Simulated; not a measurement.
# AgLi2Pb, r2SCAN: a self-consistent calculation at fixed positions

Program: an electronic-structure code (development build), plane waves with its own PAW datasets. The cell matches entry 1509444 of the Crystallography Open Database, at 1.014 times its volume per atom.

## Input

Lengths are in Å, energies in eV and positions fractional. Keys for the starting density, mixing and convergence are left out.

```yaml
crystal:
  lattice:
    - [0.0, 3.354849, 3.354849]
    - [3.354849, 0.0, 3.354849]
    - [3.354849, 3.354849, 0.0]
  atoms:
    - { symbol: Ag, position: [0.75, 0.75, 0.75] }
    - { symbol: Li, position: [0.25, 0.25, 0.25] }
    - { symbol: Pb, position: [0.0, 0.0, 0.0] }
    - { symbol: Li, position: [0.5, 0.5, 0.5] }
kpoints:
  mp_grid: { grid: [5, 5, 5], shift: [0.0, 0.0, 0.0] }
magnetization:
  spin_polarized: false
scf:
  occupations: { method: fermi_dirac, width: 0.1294 }
  lower_state_search: "off"
hamiltonian:
  pseudopotentials: { kind: paw }
  xc: r2scan
basis:
  ecutwfc: 500
```

## Result

- Free energy: -19936.3398 eV per cell, -4984.0850 eV per atom (its zero depends on the PAW datasets)
- Energy extrapolated to zero smearing: -19936.3148 eV per cell
- Valence electrons: 39
- k-points at the start of the run: 10
- Spin: not polarised

Electrons near each atom are the smooth valence density's integral over a sphere (radii in Å: Ag 1.40, Li 1.40, Pb 1.40). The spheres may overlap, only waves up to 11 Å⁻¹ are summed, and the values aren't ionic charges.

| Atom | Electrons |
|---|---|
| Ag 1 | 18.10 |
| Li 2 | 2.63 |
| Pb 3 | 12.15 |
| Li 4 | 2.57 |

Long-wave Fourier components of the smooth valence density, as the integral over the cell of the density times exp(-iG·r), in electrons:

| h k l | d, Å | Re | Im |
|---|---|---|---|
| 0 0 1 | 3.874 | 7.32 | 12.6 |
| 0 1 0 | 3.874 | 7.32 | 12.6 |
| 1 0 0 | 3.874 | 7.32 | 12.6 |
| 1 1 1 | 3.874 | 7.32 | -12.6 |
| 0 1 1 | 3.355 | -5.26 | 0.00 |
| 1 0 1 | 3.355 | -5.26 | 0.00 |
| 1 1 0 | 3.355 | -5.26 | 0.00 |
| 1 2 1 | 2.372 | 19.0 | 0.00 |
| 2 1 1 | 2.372 | 19.0 | 0.00 |
| 0 1 -1 | 2.372 | 19.0 | 0.00 |
| 1 0 -1 | 2.372 | 19.0 | 0.00 |
| 1 1 2 | 2.372 | 19.0 | 0.00 |
| 1 -1 0 | 2.372 | 19.0 | 0.00 |
| 0 1 2 | 2.023 | 2.82 | -6.97 |

This state isn't known to be the ground state.
